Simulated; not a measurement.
# K4Ag2As2, r2SCAN: a self-consistent calculation at fixed positions

Program: an electronic-structure code (development build), plane waves with its own PAW datasets. The cell is strained, with displaced atoms. It was generated, and needn't be a real material.

## Input

Lengths are in Å, energies in eV and positions fractional. Keys for the starting density, mixing and convergence are left out.

```yaml
crystal:
  lattice:
    - [5.143234, 4.083769, -0.084517]
    - [5.016073, -3.92289, -0.012735]
    - [0.058429, 0.054562, -6.164049]
  atoms:
    - { symbol: K, position: [0.680228, 0.976656, 0.749417] }
    - { symbol: K, position: [0.315241, 0.037107, 0.25099] }
    - { symbol: K, position: [0.972988, 0.685062, 0.246413] }
    - { symbol: K, position: [0.033032, 0.296825, 0.751208] }
    - { symbol: Ag, position: [0.506175, 0.506296, 0.000214] }
    - { symbol: Ag, position: [0.508008, 0.499549, 0.508085] }
    - { symbol: As, position: [0.249724, 0.756058, 0.7507] }
    - { symbol: As, position: [0.752324, 0.244871, 0.231244] }
kpoints:
  mp_grid: { grid: [3, 3, 3], shift: [0.5, 0.0, 0.0] }
magnetization:
  spin_polarized: false
scf:
  occupations: { method: fermi_dirac }
  lower_state_search: "off"
hamiltonian:
  pseudopotentials: { kind: paw }
  xc: r2scan
basis:
  ecutwfc: 500
```

## Result

- Free energy: -31110.8621 eV per cell, -3888.8578 eV per atom (its zero depends on the PAW datasets)
- Energy extrapolated to zero smearing: -31110.8619 eV per cell
- Valence electrons: 104
- k-points at the start of the run: 14
- Spin: not polarised

Electrons near each atom are the smooth valence density's integral over a sphere (radii in Å: K 1.40, Ag 1.40, As 1.40). The spheres may overlap, only waves up to 11 Å⁻¹ are summed, and the values aren't ionic charges.

| Atom | Electrons |
|---|---|
| K 1 | 7.83 |
| K 2 | 7.83 |
| K 3 | 7.83 |
| K 4 | 7.83 |
| Ag 5 | 18.11 |
| Ag 6 | 18.08 |
| As 7 | 14.06 |
| As 8 | 14.06 |

Long-wave Fourier components of the smooth valence density, as the integral over the cell of the density times exp(-iG·r), in electrons:

| h k l | d, Å | Re | Im |
|---|---|---|---|
| 1 0 0 | 6.384 | -25.5 | 1.17 |
| 0 1 0 | 6.191 | -23.7 | -0.30 |
| 0 0 1 | 6.162 | 1.86 | 0.94 |
| 1 1 0 | 5.077 | 43.5 | -2.34 |
| 1 0 1 | 4.491 | 15.7 | 0.12 |
| 1 0 -1 | 4.378 | -15.1 | 2.40 |
| 0 1 -1 | 4.372 | 14.9 | -0.75 |
| 0 1 1 | 4.363 | -15.0 | -0.55 |
| 1 -1 0 | 4.001 | 0.96 | -0.72 |
| 1 1 1 | 3.955 | 2.53 | 1.15 |
| 1 1 -1 | 3.883 | 0.20 | -1.83 |
| 1 -1 1 | 3.383 | -22.0 | 1.54 |
| 1 -1 -1 | 3.330 | 19.1 | -0.08 |
| 2 0 0 | 3.192 | 8.20 | -2.66 |

This state isn't known to be the ground state.
